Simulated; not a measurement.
# Sr16Mg15, a composed functional: a self-consistent calculation at fixed positions

Program: an electronic-structure code (development build), plane waves with its own PAW datasets. The cell is a crystal's, with a point defect. It was generated, and needn't be a real material.

## Input

Lengths are in Å, energies in eV and positions fractional. Keys for the starting density, mixing and convergence are left out.

```yaml
crystal:
  lattice:
    - [7.633912, 3.643396, 0.043222]
    - [-0.128106, 7.499781, -3.810727]
    - [-0.050281, 7.517018, 11.466654]
  atoms:
    - { symbol: Sr, position: [0.24943, 0.984914, 0.148969] }
    - { symbol: Sr, position: [0.279018, 0.722556, 0.382649] }
    - { symbol: Sr, position: [0.251146, 0.468383, 0.663652] }
    - { symbol: Sr, position: [0.250565, 0.256721, 0.908096] }
    - { symbol: Sr, position: [0.234473, 0.821215, 0.788194] }
    - { symbol: Sr, position: [0.255803, 0.576235, 0.052063] }
    - { symbol: Sr, position: [0.237045, 0.354079, 0.295774] }
    - { symbol: Sr, position: [0.27449, 0.083895, 0.522013] }
    - { symbol: Sr, position: [0.757155, 0.900516, 0.470243] }
    - { symbol: Sr, position: [0.719507, 0.686683, 0.695942] }
    - { symbol: Sr, position: [0.716597, 0.405178, 0.975341] }
    - { symbol: Sr, position: [0.76357, 0.153393, 0.198495] }
    - { symbol: Sr, position: [0.76282, 0.748265, 0.095721] }
    - { symbol: Sr, position: [0.741835, 0.559008, 0.337183] }
    - { symbol: Sr, position: [0.754862, 0.295219, 0.584307] }
    - { symbol: Sr, position: [0.741095, 0.002377, 0.850988] }
    - { symbol: Mg, position: [0.010797, 0.994292, 0.998216] }
    - { symbol: Mg, position: [0.005398, 0.474244, 0.502697] }
    - { symbol: Mg, position: [0.008822, 0.214869, 0.756599] }
    - { symbol: Mg, position: [0.990994, 0.876826, 0.622243] }
    - { symbol: Mg, position: [0.002709, 0.625693, 0.875257] }
    - { symbol: Mg, position: [0.005128, 0.354139, 0.134208] }
    - { symbol: Mg, position: [0.967401, 0.128843, 0.37427] }
    - { symbol: Mg, position: [0.52928, 0.924512, 0.323167] }
    - { symbol: Mg, position: [0.533338, 0.655475, 0.575001] }
    - { symbol: Mg, position: [0.489672, 0.433806, 0.819345] }
    - { symbol: Mg, position: [0.507169, 0.213434, 0.060367] }
    - { symbol: Mg, position: [0.508142, 0.825308, 0.92646] }
    - { symbol: Mg, position: [0.486425, 0.572311, 0.177181] }
    - { symbol: Mg, position: [0.497887, 0.325471, 0.448478] }
    - { symbol: Mg, position: [0.513616, 0.067185, 0.691344] }
kpoints:
  mp_grid: { grid: [3, 3, 2], shift: [0.0, 0.5, 0.5] }
magnetization:
  spin_polarized: false
scf:
  occupations: { method: fermi_dirac, width: 0.0136 }
  lower_state_search: "off"
hamiltonian:
  pseudopotentials: { kind: paw }
  xc:
    exchange: { pbe: { weight: 1.0, kappa: 0.688, mu: 0.2717 } }
    correlation: lyp
basis:
  ecutwfc: 420
```

## Result

- Free energy: -86069.2117 eV per cell, -2776.4262 eV per atom (its zero depends on the PAW datasets)
- Energy extrapolated to zero smearing: -86069.2048 eV per cell
- Valence electrons: 310
- k-points at the start of the run: 9
- Spin: not polarised

Electrons near each atom are the smooth valence density's integral over a sphere (radii in Å: Sr 1.40, Mg 1.40). The spheres may overlap, only waves up to 11 Å⁻¹ are summed, and the values aren't ionic charges.

| Atom | Electrons |
|---|---|
| Sr 1 | 8.13 |
| Sr 2 | 8.13 |
| Sr 3 | 8.15 |
| Sr 4 | 8.18 |
| Sr 5 | 8.17 |
| Sr 6 | 8.18 |
| Sr 7 | 8.14 |
| Sr 8 | 8.13 |
| Sr 9 | 8.18 |
| Sr 10 | 8.23 |
| Sr 11 | 8.19 |
| Sr 12 | 8.16 |
| Sr 13 | 8.14 |
| Sr 14 | 8.16 |
| Sr 15 | 8.19 |
| Sr 16 | 8.19 |
| Mg 17 | 9.02 |
| Mg 18 | 9.05 |
| Mg 19 | 8.95 |
| Mg 20 | 9.00 |
| Mg 21 | 9.06 |
| Mg 22 | 9.09 |
| Mg 23 | 9.02 |
| Mg 24 | 9.10 |
| Mg 25 | 9.13 |
| Mg 26 | 9.06 |
| Mg 27 | 9.11 |
| Mg 28 | 9.03 |
| Mg 29 | 9.12 |
| Mg 30 | 9.02 |
| Mg 31 | 9.03 |

Long-wave Fourier components of the smooth valence density, as its integral over the cell times exp(-iG·r), in electrons:

| h k l | d, Å | Re | Im |
|---|---|---|---|
| 0 0 1 | 13.316 | 1.40 | 8.29 |
| 0 1 0 | 7.821 | -4.17 | -7.93 |
| 1 0 0 | 7.686 | -13.2 | 4.24 |
| 1 0 1 | 7.370 | 0.90 | -0.83 |
| 1 1 0 | 6.820 | 1.61 | -4.10 |
| 0 1 1 | 6.819 | -10.1 | 1.81 |
| 0 1 -1 | 6.671 | 8.79 | -4.53 |
| 1 1 1 | 6.667 | -9.04 | 3.19 |
| 0 0 2 | 6.658 | 10.9 | -2.02 |
| 1 0 -1 | 6.117 | 0.05 | -10.3 |
| 1 0 2 | 5.664 | 8.97 | 4.28 |
| 1 1 -1 | 5.609 | 18.5 | 6.10 |
| 1 1 2 | 5.362 | -4.07 | 2.85 |
| 0 1 2 | 5.134 | -5.15 | 4.45 |

This state isn't known to be the ground state.
